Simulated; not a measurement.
# ZnWO6Sr2, revPBE: a self-consistent calculation at fixed positions

Program: an electronic-structure code (development build), plane waves with its own PAW datasets. The cell is a slab in vacuum. It was generated, and needn't be a real material.

## Input

Lengths are in Å, energies in eV and positions fractional. Keys for the starting density, mixing and convergence are left out.

```yaml
crystal:
  lattice:
    - [5.823907, 0.0, 0.0]
    - [-0.08527, 5.36154, 0.0]
    - [0.0, 0.0, 16.270672]
  atoms:
    - { symbol: Zn, position: [0.097854, 0.932594, 0.193728] }
    - { symbol: W, position: [0.609265, 0.408305, 0.189282] }
    - { symbol: O, position: [0.328463, 0.700128, 0.189747] }
    - { symbol: O, position: [0.126296, 0.892642, 0.07071] }
    - { symbol: O, position: [0.876957, 0.124812, 0.183241] }
    - { symbol: O, position: [0.614176, 0.335551, 0.054931] }
    - { symbol: O, position: [0.876958, 0.69385, 0.192063] }
    - { symbol: O, position: [0.329093, 0.13572, 0.182249] }
    - { symbol: Sr, position: [0.105219, 0.362235, 0.076461] }
    - { symbol: Sr, position: [0.601932, 0.91295, 0.059488] }
kpoints:
  mp_grid: { grid: [3, 4, 1], shift: [0.0, 0.5, 0.0] }
magnetization:
  spin_polarized: false
scf:
  occupations: { method: fermi_dirac }
  lower_state_search: "off"
hamiltonian:
  pseudopotentials: { kind: paw }
  xc: revpbe
basis:
  ecutwfc: 420
```

## Result

- Free energy: -24223.9452 eV per cell, -2422.3945 eV per atom (its zero depends on the PAW datasets)
- Energy extrapolated to zero smearing: -24223.8821 eV per cell
- Valence electrons: 82
- k-points at the start of the run: 6
- Spin: not polarised

Electrons near each atom are the smooth valence density's integral over a sphere (radii in Å: Zn 1.40, W 1.40, O 0.95, Sr 1.40). The spheres may overlap, only waves up to 11 Å⁻¹ are summed, and the values aren't ionic charges.

| Atom | Electrons |
|---|---|
| Zn 1 | 13.71 |
| W 2 | 11.88 |
| O 3 | 5.54 |
| O 4 | 5.55 |
| O 5 | 5.72 |
| O 6 | 5.56 |
| O 7 | 5.59 |
| O 8 | 5.68 |
| Sr 9 | 8.06 |
| Sr 10 | 8.07 |

Long-wave Fourier components of the smooth valence density, as its integral over the cell times exp(-iG·r), in electrons:

| h k l | d, Å | Re | Im |
|---|---|---|---|
| 0 0 1 | 16.271 | 46.9 | -58.4 |
| 0 0 2 | 8.135 | -14.4 | -54.1 |
| 1 0 0 | 5.823 | 2.42 | -1.63 |
| 1 0 1 | 5.483 | -1.98 | -3.98 |
| 1 0 -1 | 5.483 | 2.12 | 2.96 |
| 0 0 3 | 5.424 | -31.4 | -6.81 |
| 0 1 0 | 5.362 | 7.46 | -2.27 |
| 0 1 1 | 5.092 | 4.29 | -8.00 |
| 0 1 -1 | 5.092 | 4.86 | 2.13 |
| 1 0 2 | 4.735 | -6.29 | -0.81 |
| 1 0 -2 | 4.735 | -1.88 | 4.49 |
| 0 1 2 | 4.477 | -3.13 | -8.28 |
| 0 1 -2 | 4.477 | 1.44 | 1.79 |
| 0 0 4 | 4.068 | -0.17 | 16.9 |

This state isn't known to be the ground state.
